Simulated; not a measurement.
# NiCr2S4, r2SCAN: a self-consistent calculation at fixed positions

Program: an electronic-structure code (development build), plane waves with its own PAW datasets. The cell is strained, with displaced atoms. It was generated, and needn't be a real material.

## Input

Lengths are in Å, energies in eV and positions fractional. Keys for the starting density, mixing and convergence are left out.

```yaml
crystal:
  lattice:
    - [-0.00254, 3.477503, -0.010714]
    - [6.081697, -0.004412, 0.004909]
    - [-2.942216, 1.758329, -5.668449]
  atoms:
    - { symbol: Ni, position: [0.512781, 0.521392, 0.972873], spin: 2.0 }
    - { symbol: Cr, position: [0.260866, 0.758741, 0.541888], spin: 3.0 }
    - { symbol: Cr, position: [0.734805, 0.228386, 0.480286], spin: 3.0 }
    - { symbol: S, position: [0.866245, 0.449097, 0.26034] }
    - { symbol: S, position: [0.123185, 0.557017, 0.74255] }
    - { symbol: S, position: [0.333018, 0.917888, 0.22179] }
    - { symbol: S, position: [0.610517, 0.021958, 0.734245] }
kpoints:
  mp_grid: { grid: [5, 4, 3], shift: [0.5, 0.5, 0.0] }
magnetization:
  spin_polarized: true
scf:
  occupations: { method: fermi_dirac }
hamiltonian:
  pseudopotentials: { kind: paw }
  xc: r2scan
basis:
  ecutwfc: 500
```

## Result

- Free energy: -16238.7992 eV per cell, -2319.8285 eV per atom (its zero depends on the PAW datasets)
- Energy extrapolated to zero smearing: -16238.7772 eV per cell
- Valence electrons: 70
- k-points at the start of the run: 30
- Spin: collinear
- Total spin moment of the cell: about 4.0 μB

Electrons near each atom are the smooth valence density's integral over a sphere (radii in Å: Ni 1.38, Cr 1.40, S 1.32). The spheres may overlap, only waves up to 11 Å⁻¹ are summed, and the values aren't ionic charges. The spin moments are the program's own, from other spheres that don't overlap.

| Atom | Electrons | Spin moment, μB |
|---|---|---|
| Ni 1 | 17.47 | -1.27 |
| Cr 2 | 13.59 | 2.43 |
| Cr 3 | 13.15 | 2.82 |
| S 4 | 5.37 | -0.14 |
| S 5 | 5.58 | -0.14 |
| S 6 | 5.38 | -0.19 |
| S 7 | 5.48 | -0.11 |

Long-wave Fourier components of the smooth valence density, as the integral over the cell of the density times exp(-iG·r), in electrons:

| h k l | d, Å | Re | Im |
|---|---|---|---|
| 0 0 1 | 5.661 | -7.89 | 4.43 |
| 0 1 0 | 5.395 | -13.8 | 4.12 |
| 0 1 -1 | 5.320 | -12.1 | 4.88 |
| 1 0 1 | 3.330 | -9.05 | -3.00 |
| 1 0 0 | 3.318 | -15.4 | 0.58 |
| 0 1 1 | 3.231 | -19.2 | 0.35 |
| 0 1 -2 | 3.183 | -18.1 | 5.92 |
| 0 2 -1 | 3.040 | 24.3 | -3.69 |
| 1 -1 1 | 3.021 | 26.5 | 0.78 |
| 1 1 0 | 3.017 | 27.6 | -2.63 |
| 0 0 2 | 2.830 | 19.6 | 0.85 |
| 0 2 0 | 2.697 | 1.91 | -3.69 |
| 1 1 1 | 2.678 | -10.5 | -2.27 |
| 1 -1 0 | 2.668 | -11.7 | 1.04 |

This state isn't known to be the ground state.
